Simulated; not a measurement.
# C2H4Cl2F2, r2SCAN: a self-consistent calculation at fixed positions

Program: an electronic-structure code (development build), plane waves with its own PAW datasets. The cell is disordered. It was generated, and needn't be a real material.

## Input

Lengths are in Å, energies in eV and positions fractional. Keys for the starting density, mixing and convergence are left out.

```yaml
crystal:
  lattice:
    - [5.920926, -1.245116, 0.151828]
    - [-0.560551, 4.581605, 0.317727]
    - [0.918494, 0.546022, 5.337195]
  atoms:
    - { symbol: C, position: [0.212342, 0.178865, 0.7855] }
    - { symbol: C, position: [0.152799, 0.760402, 0.50402] }
    - { symbol: H, position: [0.868398, 0.090923, 0.05726] }
    - { symbol: H, position: [0.39162, 0.01336, 0.135694] }
    - { symbol: H, position: [0.000947, 0.800209, 0.153815] }
    - { symbol: H, position: [0.158802, 0.636433, 0.915144] }
    - { symbol: Cl, position: [0.700521, 0.428245, 0.819099] }
    - { symbol: Cl, position: [0.558044, 0.608801, 0.321472] }
    - { symbol: F, position: [0.149763, 0.23529, 0.232541] }
    - { symbol: F, position: [0.763446, 0.178261, 0.410179] }
kpoints:
  mp_grid: { grid: [3, 4, 4], shift: [0.0, 0.5, 0.0] }
magnetization:
  spin_polarized: false
scf:
  occupations: { method: fermi_dirac }
  lower_state_search: "off"
hamiltonian:
  pseudopotentials: { kind: paw }
  xc: r2scan
basis:
  ecutwfc: 500
```

## Result

- Free energy: -4328.0954 eV per cell, -432.8095 eV per atom (its zero depends on the PAW datasets)
- Energy extrapolated to zero smearing: -4327.9789 eV per cell
- Valence electrons: 40
- k-points at the start of the run: 24
- Spin: not polarised

Electrons near each atom are the smooth valence density's integral over a sphere (radii in Å: C 1.06, H 0.66, Cl 1.28, F 0.96). The spheres may overlap, only waves up to 11 Å⁻¹ are summed, and the values aren't ionic charges.

| Atom | Electrons |
|---|---|
| C 1 | 2.77 |
| C 2 | 2.76 |
| H 3 | 0.33 |
| H 4 | 0.34 |
| H 5 | 0.38 |
| H 6 | 0.38 |
| Cl 7 | 5.92 |
| Cl 8 | 5.88 |
| F 9 | 6.52 |
| F 10 | 6.51 |

Long-wave Fourier components of the smooth valence density, as its integral over the cell times exp(-iG·r), in electrons:

| h k l | d, Å | Re | Im |
|---|---|---|---|
| 1 0 0 | 5.579 | 1.10 | 2.43 |
| 0 0 1 | 5.240 | -5.05 | -7.84 |
| 1 0 1 | 4.352 | -0.83 | -3.94 |
| 0 1 0 | 4.280 | -2.54 | -9.86 |
| 1 -1 0 | 4.187 | 3.54 | 0.49 |
| 0 1 1 | 3.730 | -4.12 | -2.95 |
| 1 0 -1 | 3.444 | 1.97 | -2.37 |
| 1 -1 -1 | 3.332 | -4.41 | 1.09 |
| 1 -1 1 | 3.213 | 13.3 | -7.00 |
| 0 1 -1 | 3.013 | 1.34 | 2.08 |
| 1 1 0 | 2.932 | 5.47 | -6.28 |
| 1 1 1 | 2.913 | -7.70 | -1.92 |
| 2 -1 0 | 2.842 | -0.35 | -6.32 |
| 2 0 0 | 2.789 | -8.90 | -10.1 |

This state isn't known to be the ground state.
